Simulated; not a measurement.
# BaCe2CoO5, r2SCAN +U: a self-consistent calculation at fixed positions

Program: an electronic-structure code (development build), plane waves with its own PAW datasets. The cell is a known structure type with other elements put in, at an estimated volume. It was generated, and needn't be a real material.

## Input

Lengths are in Å, energies in eV and positions fractional. Keys for the starting density, mixing and convergence are left out.

```yaml
crystal:
  lattice:
    - [0.0, 5.939132, 0.0]
    - [3.846402, 0.0, 0.0]
    - [1.923201, 2.969566, -5.897134]
  atoms:
    - { symbol: Ba, position: [0.0, 0.0, 0.0] }
    - { symbol: Ce, position: [0.7036, 0.2036, 0.5928], spin: 1.0 }
    - { symbol: Ce, position: [0.2964, 0.7964, 0.4072], spin: -1.0 }
    - { symbol: Co, position: [0.5, 0.5, 0.0], spin: 3.0 }
    - { symbol: O, position: [0.5, 0.0, 0.0] }
    - { symbol: O, position: [0.109, 0.351, 0.298] }
    - { symbol: O, position: [0.593, 0.351, 0.298] }
    - { symbol: O, position: [0.891, 0.649, 0.702] }
    - { symbol: O, position: [0.407, 0.649, 0.702] }
kpoints:
  mp_grid: { grid: [4, 5, 3], shift: [0.0, 0.0, 0.0] }
magnetization:
  spin_polarized: true
scf:
  occupations: { method: fermi_dirac }
hamiltonian:
  pseudopotentials: { kind: paw }
  xc: r2scan
  hubbard:
    projectors: all-electron-ortho-atomic
    sites:
      - { species: Ce, l: f, u_eff: 3.62 }
      - { species: Co, l: d, u_eff: 5.79 }
    double_counting: amf
basis:
  ecutwfc: 500
```

## Result

- Free energy: -27138.0434 eV per cell, -3015.3382 eV per atom (its zero depends on the PAW datasets)
- Energy extrapolated to zero smearing: -27138.0434 eV per cell
- Valence electrons: 81
- k-points at the start of the run: 31
- Spin: collinear
- Total spin moment of the cell: about 1.0 μB

Electrons near each atom are the smooth valence density's integral over a sphere (radii in Å: Ba 1.40, Ce 1.40, Co 1.39, O 0.95). The spheres may overlap, only waves up to 11 Å⁻¹ are summed, and the values aren't ionic charges. The spin moments are the program's own, from other spheres that don't overlap.

| Atom | Electrons | Spin moment, μB |
|---|---|---|
| Ba 1 | 7.32 | 0.00 |
| Ce 2 | 9.49 | 0.91 |
| Ce 3 | 9.49 | -0.90 |
| Co 4 | 16.62 | 0.85 |
| O 5 | 5.84 | 0.00 |
| O 6 | 5.70 | 0.01 |
| O 7 | 5.70 | 0.01 |
| O 8 | 5.70 | 0.02 |
| O 9 | 5.70 | 0.02 |

Long-wave Fourier components of the smooth valence density, as its integral over the cell times exp(-iG·r), in electrons:

| h k l | d, Å | Re | Im |
|---|---|---|---|
| 0 0 1 | 5.897 | 6.39 | 0.00 |
| 1 0 0 | 5.304 | -19.6 | 0.00 |
| 1 0 1 | 5.304 | -19.6 | 0.00 |
| 0 1 0 | 3.657 | -12.4 | 0.00 |
| 0 1 1 | 3.657 | -12.4 | 0.00 |
| 1 0 2 | 3.278 | -4.60 | 0.00 |
| 1 0 -1 | 3.278 | -4.60 | 0.00 |
| 1 1 1 | 3.228 | 2.31 | 0.00 |
| 1 -1 0 | 3.228 | 2.29 | 0.00 |
| 2 0 1 | 2.970 | 11.2 | 0.00 |
| 0 0 2 | 2.949 | 8.73 | 0.00 |
| 1 1 0 | 2.832 | 17.6 | 0.00 |
| 1 1 2 | 2.832 | 17.6 | 0.00 |
| 1 -1 1 | 2.832 | 17.6 | 0.00 |

This state isn't known to be the ground state. An open f shell has many self-consistent states, and a run often ends in a higher one.
